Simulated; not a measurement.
# AuZn, r2SCAN with spin-orbit coupling: a self-consistent calculation at fixed positions

Program: an electronic-structure code (development build), plane waves with its own PAW datasets. The cell is a known structure type with other elements put in, at an estimated volume. It was generated, and needn't be a real material.

## Input

Lengths are in Å, energies in eV and positions fractional. Keys for the starting density, mixing and convergence are left out.

```yaml
crystal:
  lattice:
    - [3.054511, 0.0, 0.0]
    - [0.0, 3.054511, 0.0]
    - [0.0, 0.0, 3.054511]
  atoms:
    - { symbol: Au, position: [0.0, 0.0, 0.0] }
    - { symbol: Zn, position: [0.5, 0.5, 0.5] }
kpoints:
  mp_grid: { grid: [6, 6, 6], shift: [0.5, 0.5, 0.5] }
magnetization:
  noncollinear: true
  spin_orbit: true
scf:
  occupations: { method: fermi_dirac, width: 0.0129 }
hamiltonian:
  pseudopotentials: { kind: paw_fr }
  xc: r2scan
basis:
  ecutwfc: 500
```

## Result

- Free energy: -16462.3704 eV per cell, -8231.1852 eV per atom (its zero depends on the PAW datasets)
- Energy extrapolated to zero smearing: -16462.3698 eV per cell
- Valence electrons: 31
- k-points at the start of the run: 10
- Spin: spinor wavefunctions, with every site's spin moment under 0.01 μB

Electrons near each atom are the smooth valence density's integral over a sphere (radii in Å: Au 1.40, Zn 1.40). The spheres may overlap, only waves up to 11 Å⁻¹ are summed, and the values aren't ionic charges.

| Atom | Electrons |
|---|---|
| Au 1 | 18.15 |
| Zn 2 | 11.53 |

Long-wave Fourier components of the smooth valence density, as its integral over the cell times exp(-iG·r), in electrons:

| h k l | d, Å | Re | Im |
|---|---|---|---|
| 0 0 1 | 3.054 | 3.39 | 0.00 |
| 0 1 0 | 3.054 | 3.39 | 0.00 |
| 1 0 0 | 3.054 | 3.39 | 0.00 |
| 0 1 1 | 2.160 | 14.7 | 0.00 |
| 0 1 -1 | 2.160 | 14.7 | 0.00 |
| 1 0 1 | 2.160 | 14.7 | 0.00 |
| 1 0 -1 | 2.160 | 14.7 | 0.00 |
| 1 1 0 | 2.160 | 14.7 | 0.00 |
| 1 -1 0 | 2.160 | 14.7 | 0.00 |
| 1 1 1 | 1.764 | -0.19 | 0.00 |
| 1 1 -1 | 1.764 | -0.19 | 0.00 |
| 1 -1 1 | 1.764 | -0.19 | 0.00 |
| 1 -1 -1 | 1.764 | -0.19 | 0.00 |
| 0 0 2 | 1.527 | 8.94 | 0.00 |

This state isn't known to be the ground state.
